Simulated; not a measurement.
# La6S8, PBEsol: a self-consistent calculation at fixed positions

Program: an electronic-structure code (development build), plane waves with its own PAW datasets. The cell matches entry 1539565 of the Crystallography Open Database, at 1.002 times its volume per atom.

## Input

Lengths are in Å, energies in eV and positions fractional. Keys for the starting density, mixing and convergence are left out.

```yaml
crystal:
  lattice:
    - [-4.36826581, 4.36826581, 4.36826581]
    - [4.36826581, -4.36826581, 4.36826581]
    - [4.36826581, 4.36826581, -4.36826581]
  atoms:
    - { symbol: La, position: [0.25, 0.625, 0.375] }
    - { symbol: La, position: [0.375, 0.25, 0.625] }
    - { symbol: La, position: [0.75, 0.875, 0.125] }
    - { symbol: La, position: [0.125, 0.75, 0.875] }
    - { symbol: La, position: [0.625, 0.375, 0.25] }
    - { symbol: La, position: [0.875, 0.125, 0.75] }
    - { symbol: S, position: [0.15, 0.15, 0.15] }
    - { symbol: S, position: [0.85, 0.5, 0.0] }
    - { symbol: S, position: [0.5, 0.0, 0.35] }
    - { symbol: S, position: [0.0, 0.85, 0.5] }
    - { symbol: S, position: [0.35, 0.5, 0.0] }
    - { symbol: S, position: [0.65, 0.65, 0.65] }
    - { symbol: S, position: [0.0, 0.35, 0.5] }
    - { symbol: S, position: [0.5, 0.0, 0.85] }
kpoints:
  mp_grid: { grid: [3, 3, 3], shift: [0.0, 0.0, 0.0] }
magnetization:
  spin_polarized: false
scf:
  occupations: { method: gaussian, width: 0.0148 }
  lower_state_search: "off"
hamiltonian:
  pseudopotentials: { kind: paw }
  xc: pbesol
basis:
  ecutwfc: 420
```

## Result

- Free energy: -44078.0549 eV per cell, -3148.4325 eV per atom (its zero depends on the PAW datasets)
- Energy extrapolated to zero smearing: -44078.0537 eV per cell
- Valence electrons: 114
- k-points at the start of the run: 4
- Spin: not polarised

Electrons near each atom are the smooth valence density's integral over a sphere (radii in Å: La 1.40, S 1.32). The spheres may overlap, only waves up to 11 Å⁻¹ are summed, and the values aren't ionic charges.

| Atom | Electrons |
|---|---|
| La 1 | 8.19 |
| La 2 | 8.19 |
| La 3 | 8.19 |
| La 4 | 8.19 |
| La 5 | 8.19 |
| La 6 | 8.19 |
| S 7 | 5.35 |
| S 8 | 5.35 |
| S 9 | 5.35 |
| S 10 | 5.35 |
| S 11 | 5.35 |
| S 12 | 5.35 |
| S 13 | 5.35 |
| S 14 | 5.35 |

Long-wave Fourier components of the smooth valence density, as its integral over the cell times exp(-iG·r), in electrons:

| h k l | d, Å | Re | Im |
|---|---|---|---|
| 0 2 -1 | 3.567 | -1.40 | 8.09 |
| 1 1 0 | 3.567 | 1.40 | 8.09 |
| 1 1 -2 | 3.567 | -1.40 | -8.09 |
| 2 0 -1 | 3.567 | 1.40 | -8.09 |
| 0 1 1 | 3.567 | 1.40 | 8.09 |
| 0 1 -2 | 3.567 | 1.40 | 8.09 |
| 1 0 1 | 3.567 | 1.40 | 8.09 |
| 1 0 -2 | 3.567 | -1.40 | -8.09 |
| 1 -2 0 | 3.567 | 1.40 | 8.09 |
| 1 -2 1 | 3.567 | -1.40 | -8.09 |
| 2 -1 0 | 3.567 | -1.40 | 8.09 |
| 2 -1 -1 | 3.567 | -1.40 | 8.09 |
| 0 0 2 | 3.089 | -0.58 | 0.00 |
| 0 2 0 | 3.089 | -0.58 | 0.00 |

This state isn't known to be the ground state.
